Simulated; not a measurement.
# Ti3Ge3, HSE06: a self-consistent calculation at fixed positions

Program: an electronic-structure code (development build), plane waves with its own PAW datasets. The cell is a known structure type with other elements put in, at an estimated volume. It was generated, and needn't be a real material.

## Input

Lengths are in Å, energies in eV and positions fractional. Keys for the starting density, mixing and convergence are left out.

```yaml
crystal:
  lattice:
    - [5.79383, 0.0, 0.0]
    - [-2.896915, 5.017606, 0.0]
    - [0.0, 0.0, 3.245705]
  atoms:
    - { symbol: Ti, position: [0.0, 0.0, 0.0] }
    - { symbol: Ti, position: [0.33333, 0.66667, 0.5] }
    - { symbol: Ti, position: [0.66666, 0.33333, 0.5] }
    - { symbol: Ge, position: [0.5, 0.0, 0.0] }
    - { symbol: Ge, position: [0.5, 0.5, 0.0] }
    - { symbol: Ge, position: [0.0, 0.5, 0.0] }
kpoints:
  mp_grid: { grid: [2, 2, 3], shift: [0, 0, 0] }
magnetization:
  spin_polarized: false
scf:
  occupations: { method: methfessel_paxton, width: 0.0318 }
hamiltonian:
  pseudopotentials: { kind: paw }
  xc: hse06
basis:
  ecutwfc: 420
```

## Result

The hybrid ran on the mesh above. Its free energy and density were then corrected to a 4×4×6 mesh, by adding the change that a PBE run showed between the two meshes.

- Free energy: -20382.6379 eV per cell, -3397.1063 eV per atom (its zero depends on the PAW datasets)
- Valence electrons: 78
- k-points at the start of the run: 4
- Spin: not polarised

Electrons near each atom are the smooth valence density's integral over a sphere (radii in Å: Ti 1.40, Ge 1.40). The spheres may overlap, only waves up to 11 Å⁻¹ are summed, and the values aren't ionic charges.

| Atom | Electrons |
|---|---|
| Ti 1 | 10.50 |
| Ti 2 | 11.71 |
| Ti 3 | 11.71 |
| Ge 4 | 13.69 |
| Ge 5 | 13.69 |
| Ge 6 | 13.69 |

Long-wave Fourier components of the smooth valence density, as its integral over the cell times exp(-iG·r), in electrons:

| h k l | d, Å | Re | Im |
|---|---|---|---|
| 0 1 0 | 5.018 | -12.2 | 0.00 |
| 1 0 0 | 5.018 | -12.2 | 0.00 |
| 1 -1 0 | 5.018 | -12.2 | 0.00 |
| 0 0 1 | 3.246 | 22.1 | 0.00 |
| 1 1 0 | 2.897 | 11.8 | 0.00 |
| 1 -2 0 | 2.897 | 11.8 | 0.00 |
| 2 -1 0 | 2.897 | 11.8 | 0.00 |
| 0 1 1 | 2.725 | 4.11 | 0.00 |
| 0 1 -1 | 2.725 | 4.11 | 0.00 |
| 1 0 1 | 2.725 | 4.11 | 0.00 |
| 1 0 -1 | 2.725 | 4.11 | 0.00 |
| 1 -1 1 | 2.725 | 4.11 | 0.00 |
| 1 -1 -1 | 2.725 | 4.11 | 0.00 |
| 0 2 0 | 2.509 | 26.1 | 0.00 |

This state isn't known to be the ground state.
